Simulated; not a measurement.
# Zn8Cl4Fe4, PBE: a self-consistent calculation at fixed positions

Program: an electronic-structure code (development build), plane waves with its own PAW datasets. The cell is disordered. It was generated, and needn't be a real material.

## Input

Lengths are in Å, energies in eV and positions fractional. Keys for the starting density, mixing and convergence are left out.

```yaml
crystal:
  lattice:
    - [7.080967, -0.399632, 0.574628]
    - [-0.047232, 6.81544, -2.031382]
    - [1.411926, -0.966161, 6.393747]
  atoms:
    - { symbol: Zn, position: [0.522067, 0.945415, 0.168669] }
    - { symbol: Zn, position: [0.14869, 0.52846, 0.687743] }
    - { symbol: Zn, position: [0.756177, 0.032656, 0.826865] }
    - { symbol: Zn, position: [0.098708, 0.95214, 0.871711] }
    - { symbol: Zn, position: [0.06575, 0.367683, 0.062418] }
    - { symbol: Zn, position: [0.783147, 0.707505, 0.191463] }
    - { symbol: Zn, position: [0.078963, 0.107447, 0.53898] }
    - { symbol: Zn, position: [0.353621, 0.547857, 0.286179] }
    - { symbol: Cl, position: [0.398806, 0.175395, 0.945604] }
    - { symbol: Cl, position: [0.667737, 0.06243, 0.500506] }
    - { symbol: Cl, position: [0.435262, 0.352134, 0.693945] }
    - { symbol: Cl, position: [0.525371, 0.750847, 0.603255] }
    - { symbol: Fe, position: [0.178234, 0.762588, 0.124942] }
    - { symbol: Fe, position: [0.894128, 0.638723, 0.517037] }
    - { symbol: Fe, position: [0.772134, 0.401867, 0.782077] }
    - { symbol: Fe, position: [0.669846, 0.338798, 0.268185] }
kpoints:
  mp_grid: { grid: [3, 3, 3], shift: [0.0, 0.0, 0.0] }
magnetization:
  spin_polarized: false
scf:
  occupations: { method: fermi_dirac }
  lower_state_search: "off"
hamiltonian:
  pseudopotentials: { kind: paw }
  xc: pbe
basis:
  ecutwfc: 420
```

## Result

- Free energy: -48780.8149 eV per cell, -3048.8009 eV per atom (its zero depends on the PAW datasets)
- Energy extrapolated to zero smearing: -48780.3647 eV per cell
- Valence electrons: 188
- k-points at the start of the run: 14
- Spin: not polarised

Electrons near each atom are the smooth valence density's integral over a sphere (radii in Å: Zn 1.40, Cl 1.28, Fe 1.40). The spheres may overlap, only waves up to 11 Å⁻¹ are summed, and the values aren't ionic charges.

| Atom | Electrons |
|---|---|
| Zn 1 | 11.09 |
| Zn 2 | 11.16 |
| Zn 3 | 11.25 |
| Zn 4 | 11.05 |
| Zn 5 | 11.09 |
| Zn 6 | 11.14 |
| Zn 7 | 11.01 |
| Zn 8 | 11.07 |
| Cl 9 | 6.29 |
| Cl 10 | 6.37 |
| Cl 11 | 6.30 |
| Cl 12 | 6.24 |
| Fe 13 | 15.21 |
| Fe 14 | 15.19 |
| Fe 15 | 15.20 |
| Fe 16 | 15.13 |

Long-wave Fourier components of the smooth valence density, as its integral over the cell times exp(-iG·r), in electrons:

| h k l | d, Å | Re | Im |
|---|---|---|---|
| 1 0 0 | 6.784 | 14.1 | 13.4 |
| 0 1 0 | 6.456 | -15.0 | 4.08 |
| 0 0 1 | 5.755 | 4.68 | -2.22 |
| 0 1 -1 | 5.591 | -5.57 | -9.61 |
| 1 0 1 | 5.198 | -3.71 | 6.88 |
| 1 -1 1 | 4.941 | -16.6 | 5.40 |
| 1 1 0 | 4.791 | 4.93 | 7.87 |
| 1 -1 0 | 4.570 | -19.0 | -12.2 |
| 1 1 -1 | 3.879 | 4.01 | -1.09 |
| 1 0 -1 | 3.868 | 2.95 | -30.0 |
| 0 1 1 | 3.618 | 29.4 | 5.18 |
| 1 1 1 | 3.513 | 6.65 | 0.04 |
| 0 2 -1 | 3.497 | -7.99 | 6.53 |
| 2 0 0 | 3.392 | -16.5 | -23.0 |

This state isn't known to be the ground state.
